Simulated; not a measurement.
# O6F2Rb6B2, a composed functional: a self-consistent calculation at fixed positions

Program: an electronic-structure code (development build), plane waves with its own PAW datasets. The cell is a known structure type with other elements put in, at an estimated volume, with no exact symmetry. It was generated, and needn't be a real material.

## Input

Lengths are in Å, energies in eV and positions fractional. Keys for the starting density, mixing and convergence are left out.

```yaml
crystal:
  lattice:
    - [3.87361617, 2.27653793, 5.83108881]
    - [-4.00324934, 2.3251096, 5.89901222]
    - [-0.02275255, -4.58609224, 5.85904525]
  atoms:
    - { symbol: O, position: [0.93321, 0.730456, 0.595376] }
    - { symbol: O, position: [0.553648, 0.917986, 0.76623] }
    - { symbol: O, position: [0.753869, 0.589749, 0.918572] }
    - { symbol: O, position: [0.051701, 0.254904, 0.436758] }
    - { symbol: O, position: [0.404372, 0.096284, 0.234197] }
    - { symbol: O, position: [0.245891, 0.441987, 0.080094] }
    - { symbol: F, position: [0.033317, 0.989198, 0.986047] }
    - { symbol: F, position: [0.489696, 0.509626, 0.494119] }
    - { symbol: Rb, position: [0.335123, 0.74779, 0.172422] }
    - { symbol: Rb, position: [0.176747, 0.315421, 0.737491] }
    - { symbol: Rb, position: [0.771632, 0.156851, 0.33631] }
    - { symbol: Rb, position: [0.678139, 0.250161, 0.802747] }
    - { symbol: Rb, position: [0.812621, 0.683912, 0.241315] }
    - { symbol: Rb, position: [0.252601, 0.834885, 0.666954] }
    - { symbol: B, position: [0.76696, 0.738408, 0.745911] }
    - { symbol: B, position: [0.258692, 0.240145, 0.235406] }
kpoints:
  mp_grid: { grid: [3, 3, 3], shift: [0.0, 0.5, 0.0] }
magnetization:
  spin_polarized: false
scf:
  occupations: { method: fermi_dirac, width: 0.031 }
  lower_state_search: "off"
hamiltonian:
  pseudopotentials: { kind: paw }
  xc: { exchange: r2scan, correlation: pbesol }
basis:
  ecutwfc: 500
```

## Result

- Free energy: -25074.7048 eV per cell, -1567.1690 eV per atom (its zero depends on the PAW datasets)
- Energy extrapolated to zero smearing: -25074.6654 eV per cell
- Valence electrons: 110
- k-points at the start of the run: 14
- Spin: not polarised

Electrons near each atom are the smooth valence density's integral over a sphere (radii in Å: O 0.95, F 0.96, Rb 1.40, B 1.15). The spheres may overlap, only waves up to 11 Å⁻¹ are summed, and the values aren't ionic charges.

| Atom | Electrons |
|---|---|
| O 1 | 5.93 |
| O 2 | 5.63 |
| O 3 | 5.86 |
| O 4 | 5.60 |
| O 5 | 6.08 |
| O 6 | 5.69 |
| F 7 | 6.74 |
| F 8 | 6.74 |
| Rb 9 | 7.51 |
| Rb 10 | 7.49 |
| Rb 11 | 7.48 |
| Rb 12 | 7.48 |
| Rb 13 | 7.48 |
| Rb 14 | 7.49 |
| B 15 | 5.81 |
| B 16 | 5.64 |

Long-wave Fourier components of the smooth valence density, as its integral over the cell times exp(-iG·r), in electrons:

| h k l | d, Å | Re | Im |
|---|---|---|---|
| 0 1 0 | 6.436 | 0.34 | 1.66 |
| 0 0 1 | 6.409 | -0.50 | 1.96 |
| 1 0 0 | 6.313 | 0.83 | -2.45 |
| 1 1 1 | 5.862 | -1.88 | -0.65 |
| 1 1 0 | 5.426 | -1.99 | -3.30 |
| 0 1 1 | 5.417 | -0.47 | 3.64 |
| 1 0 1 | 5.374 | -3.55 | -0.47 |
| 0 1 -1 | 3.988 | 6.74 | 2.03 |
| 1 0 -1 | 3.945 | 4.57 | -2.57 |
| 1 -1 0 | 3.938 | 6.21 | -0.34 |
| 1 2 1 | 3.731 | 27.2 | -0.04 |
| 1 1 2 | 3.703 | 27.7 | 2.06 |
| 2 1 1 | 3.669 | 25.3 | -3.70 |
| 1 1 -1 | 3.380 | -3.22 | 0.52 |

This state isn't known to be the ground state.
